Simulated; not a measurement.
# Ba2Cd2Sb2F, a composed functional: a self-consistent calculation at fixed positions

Program: an electronic-structure code (development build), plane waves with its own PAW datasets. The cell is a crystal's, with a point defect. It was generated, and needn't be a real material.

## Input

Lengths are in Å, energies in eV and positions fractional. Keys for the starting density, mixing and convergence are left out.

```yaml
crystal:
  lattice:
    - [4.363915, -0.044138, -0.048565]
    - [-0.044138, 4.456844, -0.00652]
    - [-0.103299, -0.013868, 9.594107]
  atoms:
    - { symbol: Ba, position: [0.225935, 0.261625, 0.362068] }
    - { symbol: Ba, position: [0.743953, 0.785423, 0.635516] }
    - { symbol: Cd, position: [0.302582, 0.697698, 0.020913] }
    - { symbol: Cd, position: [0.691867, 0.244501, 0.981716] }
    - { symbol: Sb, position: [0.248541, 0.183019, 0.852226] }
    - { symbol: Sb, position: [0.742158, 0.781, 0.178101] }
    - { symbol: F, position: [0.718118, 0.252198, 0.4878] }
kpoints:
  mp_grid: { grid: [4, 4, 2], shift: [0.0, 0.0, 0.5] }
magnetization:
  spin_polarized: false
scf:
  occupations: { method: fermi_dirac }
  lower_state_search: "off"
hamiltonian:
  pseudopotentials: { kind: paw }
  xc: { exchange: r2scan, correlation: pbe }
basis:
  ecutwfc: 500
```

## Result

- Free energy: -42274.2747 eV per cell, -6039.1821 eV per atom (its zero depends on the PAW datasets)
- Energy extrapolated to zero smearing: -42274.2245 eV per cell
- Valence electrons: 97
- k-points at the start of the run: 16
- Spin: not polarised

Electrons near each atom are the smooth valence density's integral over a sphere (radii in Å: Ba 1.40, Cd 1.40, Sb 1.40, F 0.96). The spheres may overlap, only waves up to 11 Å⁻¹ are summed, and the values aren't ionic charges.

| Atom | Electrons |
|---|---|
| Ba 1 | 7.41 |
| Ba 2 | 7.38 |
| Cd 3 | 19.06 |
| Cd 4 | 19.13 |
| Sb 5 | 13.55 |
| Sb 6 | 13.40 |
| F 7 | 6.78 |

Long-wave Fourier components of the smooth valence density, as its integral over the cell times exp(-iG·r), in electrons:

| h k l | d, Å | Re | Im |
|---|---|---|---|
| 0 0 1 | 9.592 | 34.2 | -2.36 |
| 0 0 2 | 4.796 | 26.2 | 2.50 |
| 0 1 0 | 4.456 | 3.06 | -6.46 |
| 1 0 0 | 4.362 | -12.1 | 5.92 |
| 0 1 -1 | 4.046 | -14.6 | 0.35 |
| 0 1 1 | 4.036 | 12.0 | 7.59 |
| 1 0 -1 | 4.004 | -17.8 | -7.94 |
| 1 0 1 | 3.939 | -2.08 | -8.01 |
| 0 1 -2 | 3.270 | -37.5 | -12.1 |
| 1 0 -2 | 3.263 | -27.3 | 1.36 |
| 0 1 2 | 3.259 | 24.6 | -7.26 |
| 0 0 3 | 3.197 | 9.07 | 3.49 |
| 1 0 2 | 3.192 | 6.30 | 3.43 |
| 1 -1 0 | 3.149 | -5.00 | 3.07 |

This state isn't known to be the ground state.
